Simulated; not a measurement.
# Cs2Y2Zn2Te6, r2SCAN: a self-consistent calculation at fixed positions

Program: an electronic-structure code (development build), plane waves with its own PAW datasets. The cell is strained, with displaced atoms. It was generated, and needn't be a real material.

## Input

Lengths are in Å, energies in eV and positions fractional. Keys for the starting density, mixing and convergence are left out.

```yaml
crystal:
  lattice:
    - [4.326827, -0.002547, -0.016697]
    - [2.168265, -8.218895, 0.025771]
    - [0.044196, 0.047409, -11.456584]
  atoms:
    - { symbol: Cs, position: [0.75214, 0.510496, 0.767289] }
    - { symbol: Cs, position: [0.245389, 0.468505, 0.254868] }
    - { symbol: "Y", position: [0.004009, 0.965107, 0.983775] }
    - { symbol: "Y", position: [0.982504, 0.991499, 0.507285] }
    - { symbol: Zn, position: [0.480355, 0.073582, 0.75559] }
    - { symbol: Zn, position: [0.55562, 0.881649, 0.250365] }
    - { symbol: Te, position: [0.400459, 0.218465, 0.92917] }
    - { symbol: Te, position: [0.617505, 0.79628, 0.424207] }
    - { symbol: Te, position: [0.643829, 0.726742, 0.063901] }
    - { symbol: Te, position: [0.406808, 0.231633, 0.547079] }
    - { symbol: Te, position: [0.1205, 0.885353, 0.77217] }
    - { symbol: Te, position: [0.959836, 0.122117, 0.239872] }
kpoints:
  mp_grid: { grid: [4, 3, 2], shift: [0.0, 0.0, 0.0] }
magnetization:
  spin_polarized: false
scf:
  occupations: { method: gaussian, width: 0.0184 }
  lower_state_search: "off"
hamiltonian:
  pseudopotentials: { kind: paw }
  xc: r2scan
basis:
  ecutwfc: 500
```

## Result

- Free energy: -67723.2118 eV per cell, -5643.6010 eV per atom (its zero depends on the PAW datasets)
- Energy extrapolated to zero smearing: -67723.2118 eV per cell
- Valence electrons: 160
- k-points at the start of the run: 14
- Spin: not polarised

Electrons near each atom are the smooth valence density's integral over a sphere (radii in Å: Cs 1.40, Y 1.40, Zn 1.40, Te 1.40). The spheres may overlap, only waves up to 11 Å⁻¹ are summed, and the values aren't ionic charges.

| Atom | Electrons |
|---|---|
| Cs 1 | 6.69 |
| Cs 2 | 6.70 |
| Y 3 | 8.96 |
| Y 4 | 8.90 |
| Zn 5 | 11.52 |
| Zn 6 | 11.69 |
| Te 7 | 14.35 |
| Te 8 | 14.60 |
| Te 9 | 14.30 |
| Te 10 | 14.25 |
| Te 11 | 14.45 |
| Te 12 | 14.20 |

Long-wave Fourier components of the smooth valence density, as its integral over the cell times exp(-iG·r), in electrons:

| h k l | d, Å | Re | Im |
|---|---|---|---|
| 0 0 1 | 11.456 | 3.77 | -0.70 |
| 0 1 0 | 8.217 | 51.0 | 3.20 |
| 0 1 -1 | 6.704 | -15.9 | -0.06 |
| 0 1 1 | 6.651 | 10.1 | 7.72 |
| 0 0 2 | 5.728 | -6.25 | 9.81 |
| 0 1 -2 | 4.718 | -3.73 | -8.27 |
| 0 1 2 | 4.681 | -7.19 | 5.56 |
| 1 1 0 | 4.185 | -18.4 | -2.01 |
| 1 0 0 | 4.183 | -20.2 | 1.40 |
| 0 2 0 | 4.109 | -12.7 | 2.45 |
| 1 0 1 | 3.941 | 21.4 | -2.42 |
| 1 1 1 | 3.938 | -12.4 | 0.17 |
| 1 1 -1 | 3.925 | 18.1 | -9.17 |
| 1 0 -1 | 3.917 | -14.6 | 2.75 |

This state isn't known to be the ground state.
